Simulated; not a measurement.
# SnBaAg2Se4, PBE: a self-consistent calculation at fixed positions

Program: an electronic-structure code (development build), plane waves with its own PAW datasets. The cell is a known structure type with other elements put in, then strained and with its atoms displaced. It was generated, and needn't be a real material.

## Input

Lengths are in Å, energies in eV and positions fractional. Keys for the starting density, mixing and convergence are left out.

```yaml
crystal:
  lattice:
    - [-3.379931, 3.484997, 4.052723]
    - [3.341502, -3.649986, 4.165056]
    - [3.461775, 3.72952, -4.197921]
  atoms:
    - { symbol: Sn, position: [0.501872, 0.498778, 0.000524] }
    - { symbol: Ba, position: [0.003136, 0.000775, 0.995693] }
    - { symbol: Ag, position: [0.716434, 0.204545, 0.500392] }
    - { symbol: Ag, position: [0.293736, 0.78968, 0.505501] }
    - { symbol: Se, position: [0.854787, 0.855463, 0.387832] }
    - { symbol: Se, position: [0.478759, 0.471705, 0.623269] }
    - { symbol: Se, position: [0.147983, 0.535176, 0.004783] }
    - { symbol: Se, position: [0.530561, 0.145582, 0.99543] }
kpoints:
  mp_grid: { grid: [4, 4, 4], shift: [0.5, 0.0, 0.5] }
magnetization:
  spin_polarized: false
scf:
  occupations: { method: fermi_dirac }
  lower_state_search: "off"
hamiltonian:
  pseudopotentials: { kind: paw }
  xc: pbe
basis:
  ecutwfc: 420
```

## Result

- Free energy: -49035.1517 eV per cell, -6129.3940 eV per atom (its zero depends on the PAW datasets)
- Energy extrapolated to zero smearing: -49035.1514 eV per cell
- Valence electrons: 126
- k-points at the start of the run: 32
- Spin: not polarised

Electrons near each atom are the smooth valence density's integral over a sphere (radii in Å: Sn 1.40, Ba 1.40, Ag 1.40, Se 1.40). The spheres may overlap, only waves up to 11 Å⁻¹ are summed, and the values aren't ionic charges.

| Atom | Electrons |
|---|---|
| Sn 1 | 12.86 |
| Ba 2 | 7.34 |
| Ag 3 | 18.09 |
| Ag 4 | 18.07 |
| Se 5 | 15.31 |
| Se 6 | 15.25 |
| Se 7 | 15.29 |
| Se 8 | 15.29 |

Long-wave Fourier components of the smooth valence density, as its integral over the cell times exp(-iG·r), in electrons:

| h k l | d, Å | Re | Im |
|---|---|---|---|
| 0 1 -1 | 5.529 | -24.1 | -0.75 |
| 1 0 0 | 5.313 | -23.2 | 0.91 |
| 1 0 -1 | 5.261 | -7.23 | -0.07 |
| 0 1 0 | 5.216 | -6.18 | 0.57 |
| 0 0 1 | 5.004 | -7.73 | 1.43 |
| 1 -1 0 | 4.892 | -8.19 | 0.62 |
| 1 1 -1 | 4.106 | -33.8 | -0.08 |
| 1 -1 1 | 3.604 | 6.76 | -1.25 |
| 1 -1 -1 | 3.401 | 4.55 | -1.59 |
| 1 1 -2 | 3.229 | 33.4 | 36.5 |
| 0 2 -1 | 3.178 | 32.3 | -34.5 |
| 1 1 0 | 3.122 | 33.0 | 34.1 |
| 2 0 -1 | 3.113 | 31.9 | -36.5 |
| 0 1 -2 | 3.035 | 7.94 | -23.6 |

This state isn't known to be the ground state.
